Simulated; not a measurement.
# Ag4Eu2, PBE: a self-consistent calculation at fixed positions

Program: an electronic-structure code (development build), plane waves with its own PAW datasets. The cell matches entry 1509793 of the Crystallography Open Database, at 0.964 times its volume per atom.

## Input

Lengths are in Å, energies in eV and positions fractional. Keys for the starting density, mixing and convergence are left out.

```yaml
crystal:
  lattice:
    - [-2.34747025, 3.69826577, 4.03213699]
    - [2.34747025, -3.69826577, 4.03213699]
    - [2.34747025, 3.69826577, -4.03213699]
  atoms:
    - { symbol: Ag, position: [0.89, 0.33, 0.56] }
    - { symbol: Ag, position: [0.27, 0.33, 0.94] }
    - { symbol: Ag, position: [0.11, 0.67, 0.44] }
    - { symbol: Ag, position: [0.73, 0.67, 0.06] }
    - { symbol: Eu, position: [0.29, 0.04, 0.25] }
    - { symbol: Eu, position: [0.71, 0.96, 0.75] }
kpoints:
  mp_grid: { grid: [4, 5, 5], shift: [0.0, 0.0, 0.5] }
magnetization:
  spin_polarized: true
scf:
  occupations: { method: fermi_dirac, width: 0.0454 }
hamiltonian:
  pseudopotentials: { kind: paw }
  xc: pbe
basis:
  ecutwfc: 420
```

## Result

- Free energy: -47896.9024 eV per cell, -7982.8171 eV per atom (its zero depends on the PAW datasets)
- Energy extrapolated to zero smearing: -47896.8899 eV per cell
- Valence electrons: 110
- k-points at the start of the run: 51
- Spin: collinear
- Total spin moment of the cell: about 14.2 μB

Electrons near each atom are the smooth valence density's integral over a sphere (radii in Å: Ag 1.40, Eu 1.40). The spheres may overlap, only waves up to 11 Å⁻¹ are summed, and the values aren't ionic charges. The spin moments are the program's own, from other spheres that don't overlap.

| Atom | Electrons | Spin moment, μB |
|---|---|---|
| Ag 1 | 18.16 | 0.00 |
| Ag 2 | 18.16 | 0.00 |
| Ag 3 | 18.16 | 0.00 |
| Ag 4 | 18.16 | 0.00 |
| Eu 5 | 14.78 | 6.79 |
| Eu 6 | 14.78 | 6.79 |

Long-wave Fourier components of the smooth valence density, as its integral over the cell times exp(-iG·r), in electrons:

| h k l | d, Å | Re | Im |
|---|---|---|---|
| 0 1 -1 | 5.451 | -14.6 | 0.00 |
| 1 0 0 | 5.451 | 14.6 | 0.00 |
| 1 0 -1 | 4.057 | -5.67 | 0.00 |
| 0 1 0 | 4.057 | -5.68 | 0.00 |
| 1 1 -1 | 4.032 | -11.1 | 0.00 |
| 1 -1 1 | 3.698 | 19.2 | 0.00 |
| 1 1 -2 | 2.827 | 23.8 | 0.00 |
| 0 2 -1 | 2.827 | 23.8 | 0.00 |
| 1 1 0 | 2.827 | -23.8 | 0.00 |
| 2 0 -1 | 2.827 | -23.8 | 0.00 |
| 0 1 -2 | 2.733 | -33.8 | 0.00 |
| 1 0 1 | 2.733 | -33.8 | 0.00 |
| 1 -2 1 | 2.733 | -33.8 | 0.00 |
| 2 -1 0 | 2.733 | -33.8 | 0.00 |

This state isn't known to be the ground state.
